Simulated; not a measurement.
# Be2, r2SCAN: a self-consistent calculation at fixed positions

Program: an electronic-structure code (development build), plane waves with its own PAW datasets. The cell matches entry 9012027 of the Crystallography Open Database, at 1.020 times its volume per atom.

## Input

Lengths are in Å, energies in eV and positions fractional. Keys for the starting density, mixing and convergence are left out.

```yaml
crystal:
  lattice:
    - [2.33969082, 0.0, 0.0]
    - [-1.16984541, 2.02623205, 0.0]
    - [0.0, 0.0, 3.64629756]
  atoms:
    - { symbol: Be, position: [0.33333, 0.66667, 0.25] }
    - { symbol: Be, position: [0.66666, 0.33333, 0.75] }
kpoints:
  mp_grid: { grid: [9, 9, 5], shift: [0.0, 0.0, 0.0] }
magnetization:
  spin_polarized: false
scf:
  occupations: { method: fermi_dirac }
  lower_state_search: "off"
hamiltonian:
  pseudopotentials: { kind: paw }
  xc: r2scan
basis:
  ecutwfc: 500
```

## Result

- Free energy: -186.6416 eV per cell, -93.3208 eV per atom (its zero depends on the PAW datasets)
- Energy extrapolated to zero smearing: -186.6398 eV per cell
- Valence electrons: 4
- k-points at the start of the run: 36
- Spin: not polarised

Electrons near each atom are the smooth valence density's integral over a sphere (radii in Å: Be 1.31). The spheres may overlap, only waves up to 11 Å⁻¹ are summed, and the values aren't ionic charges.

| Atom | Electrons |
|---|---|
| Be 1 | 2.19 |
| Be 2 | 2.19 |

Long-wave Fourier components of the smooth valence density, as its integral over the cell times exp(-iG·r), in electrons:

| h k l | d, Å | Re | Im |
|---|---|---|---|
| 0 1 0 | 2.026 | -0.08 | 0.00 |
| 1 0 0 | 2.026 | -0.08 | 0.00 |
| 1 -1 0 | 2.026 | -0.08 | 0.00 |
| 0 0 2 | 1.823 | 0.08 | 0.00 |
| 0 1 1 | 1.771 | -0.09 | 0.00 |
| 0 1 -1 | 1.771 | 0.09 | 0.00 |
| 1 0 1 | 1.771 | 0.09 | 0.00 |
| 1 0 -1 | 1.771 | -0.09 | 0.00 |
| 1 -1 1 | 1.771 | -0.09 | 0.00 |
| 1 -1 -1 | 1.771 | 0.09 | 0.00 |
| 0 1 2 | 1.355 | -0.04 | 0.00 |
| 0 1 -2 | 1.355 | -0.04 | 0.00 |
| 1 0 2 | 1.355 | -0.04 | 0.00 |
| 1 0 -2 | 1.355 | -0.04 | 0.00 |

This state isn't known to be the ground state.
